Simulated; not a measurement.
# B4Se4, r2SCAN: a self-consistent calculation at fixed positions

Program: an electronic-structure code (development build), plane waves with its own PAW datasets. The cell is disordered. It was generated, and needn't be a real material.

## Input

Lengths are in Å, energies in eV and positions fractional. Keys for the starting density, mixing and convergence are left out.

```yaml
crystal:
  lattice:
    - [5.505732, -0.977653, -1.487834]
    - [0.447361, 6.698952, 0.083662]
    - [0.106127, 0.020205, 3.86858]
  atoms:
    - { symbol: B, position: [0.308348, 0.026378, 0.286895] }
    - { symbol: B, position: [0.545992, 0.509117, 0.908884] }
    - { symbol: B, position: [0.766675, 0.602905, 0.465979] }
    - { symbol: B, position: [0.547563, 0.302763, 0.443271] }
    - { symbol: Se, position: [0.130073, 0.824446, 0.746564] }
    - { symbol: Se, position: [0.637343, 0.893525, 0.78913] }
    - { symbol: Se, position: [0.195188, 0.520951, 0.278402] }
    - { symbol: Se, position: [0.912973, 0.15026, 0.351963] }
kpoints:
  mp_grid: { grid: [3, 3, 5], shift: [0.5, 0.0, 0.5] }
magnetization:
  spin_polarized: false
scf:
  occupations: { method: fermi_dirac }
  lower_state_search: "off"
hamiltonian:
  pseudopotentials: { kind: paw }
  xc: r2scan
basis:
  ecutwfc: 500
```

## Result

- Free energy: -22525.6845 eV per cell, -2815.7106 eV per atom (its zero depends on the PAW datasets)
- Energy extrapolated to zero smearing: -22525.6112 eV per cell
- Valence electrons: 76
- k-points at the start of the run: 23
- Spin: not polarised

Electrons near each atom are the smooth valence density's integral over a sphere (radii in Å: B 1.15, Se 1.40). The spheres may overlap, only waves up to 11 Å⁻¹ are summed, and the values aren't ionic charges.

| Atom | Electrons |
|---|---|
| B 1 | 2.14 |
| B 2 | 2.09 |
| B 3 | 2.14 |
| B 4 | 2.16 |
| Se 5 | 14.79 |
| Se 6 | 14.74 |
| Se 7 | 14.76 |
| Se 8 | 14.76 |

Long-wave Fourier components of the smooth valence density, as its integral over the cell times exp(-iG·r), in electrons:

| h k l | d, Å | Re | Im |
|---|---|---|---|
| 0 1 0 | 6.675 | 9.24 | 10.9 |
| 1 0 0 | 5.597 | 12.3 | -4.02 |
| 1 -1 0 | 4.534 | -7.38 | 19.6 |
| 1 1 0 | 4.079 | 9.31 | 11.5 |
| 0 0 1 | 3.765 | -8.92 | 0.53 |
| 1 0 -1 | 3.523 | -1.38 | 10.6 |
| 0 2 0 | 3.337 | 5.33 | 5.36 |
| 0 1 -1 | 3.287 | 23.6 | -10.6 |
| 0 1 1 | 3.271 | -23.3 | 25.1 |
| 1 -1 -1 | 3.199 | -15.8 | -3.98 |
| 1 1 -1 | 3.039 | -8.57 | 5.44 |
| 1 -2 0 | 3.011 | -7.58 | 5.53 |
| 1 0 1 | 2.835 | -13.8 | -10.1 |
| 2 0 0 | 2.798 | -5.53 | -18.1 |

This state isn't known to be the ground state.
